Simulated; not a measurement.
# Lu2HgSe4, PBE: a self-consistent calculation at fixed positions

Program: an electronic-structure code (development build), plane waves with its own PAW datasets. The cell is a known structure type with other elements put in, then strained and with its atoms displaced. It was generated, and needn't be a real material.

## Input

Lengths are in Å, energies in eV and positions fractional. Keys for the starting density, mixing and convergence are left out.

```yaml
crystal:
  lattice:
    - [-0.010973, 6.115521, 0.028092]
    - [6.139489, -0.010973, -0.000711]
    - [3.064927, 3.025846, -5.761898]
  atoms:
    - { symbol: Lu, position: [0.752774, 0.248064, 0.493769] }
    - { symbol: Hg, position: [0.006916, 0.00843, 0.992732] }
    - { symbol: Se, position: [0.405884, 0.41078, 0.730248] }
    - { symbol: Se, position: [0.591125, 0.120056, 0.278369] }
    - { symbol: Se, position: [0.872348, 0.860312, 0.728209] }
    - { symbol: Se, position: [0.132972, 0.611471, 0.272342] }
    - { symbol: Lu, position: [0.498564, 0.503065, 0.999451] }
kpoints:
  mp_grid: { grid: [4, 4, 3], shift: [0.0, 0.5, 0.5] }
magnetization:
  spin_polarized: false
scf:
  occupations: { method: fermi_dirac }
  lower_state_search: "off"
hamiltonian:
  pseudopotentials: { kind: paw }
  xc: pbe
basis:
  ecutwfc: 420
```

## Result

- Free energy: -65161.7378 eV per cell, -9308.8197 eV per atom (its zero depends on the PAW datasets)
- Energy extrapolated to zero smearing: -65161.7376 eV per cell
- Valence electrons: 134
- k-points at the start of the run: 24
- Spin: not polarised

Electrons near each atom are the smooth valence density's integral over a sphere (radii in Å: Lu 1.40, Hg 1.40, Se 1.40). The spheres may overlap, only waves up to 11 Å⁻¹ are summed, and the values aren't ionic charges.

| Atom | Electrons |
|---|---|
| Lu 1 | 23.08 |
| Hg 2 | 18.43 |
| Se 3 | 15.17 |
| Se 4 | 15.16 |
| Se 5 | 15.16 |
| Se 6 | 15.13 |
| Lu 7 | 23.10 |

Long-wave Fourier components of the smooth valence density, as its integral over the cell times exp(-iG·r), in electrons:

| h k l | d, Å | Re | Im |
|---|---|---|---|
| 0 0 1 | 5.775 | 9.04 | 0.13 |
| 1 0 0 | 5.425 | -8.61 | 20.2 |
| 0 1 1 | 5.422 | -9.66 | 19.3 |
| 0 1 0 | 5.421 | -7.87 | -19.3 |
| 1 0 1 | 5.384 | -8.39 | -21.7 |
| 1 -1 0 | 4.340 | 15.8 | 0.13 |
| 1 1 1 | 4.325 | 16.4 | -1.52 |
| 1 -1 -1 | 3.481 | 51.6 | -48.1 |
| 1 1 0 | 3.472 | 51.2 | 44.8 |
| 1 -1 1 | 3.459 | 51.5 | 48.6 |
| 1 1 2 | 3.451 | 48.9 | -45.0 |
| 1 0 -1 | 3.272 | -0.88 | -19.8 |
| 0 1 2 | 3.262 | 1.51 | -18.6 |
| 0 1 -1 | 3.262 | -1.20 | 18.9 |

This state isn't known to be the ground state.
